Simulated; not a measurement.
# Zn6SeTe3Cs2, PBE: a self-consistent calculation at fixed positions

Program: an electronic-structure code (development build), plane waves with its own PAW datasets. The cell is a crystal's, with a point defect. It was generated, and needn't be a real material.

## Input

Lengths are in Å, energies in eV and positions fractional. Keys for the starting density, mixing and convergence are left out.

```yaml
crystal:
  lattice:
    - [-0.092476, 4.476907, -0.022283]
    - [8.584344, -2.414172, -0.028813]
    - [3.529311, -0.03114, -8.365666]
  atoms:
    - { symbol: Zn, position: [0.691702, 0.352669, 0.566973] }
    - { symbol: Zn, position: [0.335983, 0.575642, 0.495459] }
    - { symbol: Se, position: [0.516718, 0.047458, 0.75834] }
    - { symbol: Te, position: [0.434485, 0.959306, 0.202331] }
    - { symbol: Te, position: [0.225357, 0.423458, 0.295942] }
    - { symbol: Te, position: [0.757465, 0.588405, 0.700641] }
    - { symbol: Zn, position: [0.115587, 0.165107, 0.575003] }
    - { symbol: Zn, position: [0.97415, 0.884851, 0.407984] }
    - { symbol: Cs, position: [0.171082, 0.28637, 0.947712] }
    - { symbol: Cs, position: [0.904939, 0.73408, 0.033747] }
    - { symbol: Zn, position: [0.600498, 0.184446, 0.375988] }
    - { symbol: Zn, position: [0.41799, 0.854246, 0.620191] }
kpoints:
  mp_grid: { grid: [4, 3, 2], shift: [0.0, 0.5, 0.5] }
magnetization:
  spin_polarized: false
scf:
  occupations: { method: fermi_dirac }
  lower_state_search: "off"
hamiltonian:
  pseudopotentials: { kind: paw }
  xc: pbe
basis:
  ecutwfc: 420
```

## Result

- Free energy: -57665.1009 eV per cell, -4805.4251 eV per atom (its zero depends on the PAW datasets)
- Energy extrapolated to zero smearing: -57664.9915 eV per cell
- Valence electrons: 154
- k-points at the start of the run: 12
- Spin: not polarised

Electrons near each atom are the smooth valence density's integral over a sphere (radii in Å: Zn 1.40, Se 1.40, Te 1.40, Cs 1.40). The spheres may overlap, only waves up to 11 Å⁻¹ are summed, and the values aren't ionic charges.

| Atom | Electrons |
|---|---|
| Zn 1 | 11.28 |
| Zn 2 | 11.15 |
| Se 3 | 15.05 |
| Te 4 | 14.17 |
| Te 5 | 14.17 |
| Te 6 | 14.14 |
| Zn 7 | 11.18 |
| Zn 8 | 11.10 |
| Cs 9 | 6.73 |
| Cs 10 | 6.71 |
| Zn 11 | 11.13 |
| Zn 12 | 11.13 |

Long-wave Fourier components of the smooth valence density, as its integral over the cell times exp(-iG·r), in electrons:

| h k l | d, Å | Re | Im |
|---|---|---|---|
| 0 0 1 | 8.349 | -46.6 | 4.80 |
| 0 1 0 | 7.846 | 9.53 | -7.08 |
| 0 1 1 | 7.334 | 2.81 | 5.17 |
| 0 1 -1 | 4.846 | 8.29 | 7.72 |
| 0 1 2 | 4.489 | -0.33 | -2.38 |
| 1 -1 0 | 4.351 | -13.4 | -6.49 |
| 1 0 0 | 4.256 | -23.1 | -8.19 |
| 0 2 1 | 4.252 | 22.7 | -2.33 |
| 0 0 2 | 4.174 | -7.28 | -10.5 |
| 1 -1 -1 | 4.025 | -12.3 | 0.05 |
| 1 0 1 | 3.983 | -12.0 | -6.25 |
| 0 2 0 | 3.923 | 14.1 | 3.58 |
| 1 -1 1 | 3.711 | 11.7 | -3.21 |
| 0 2 2 | 3.667 | -32.9 | -0.01 |

This state isn't known to be the ground state.
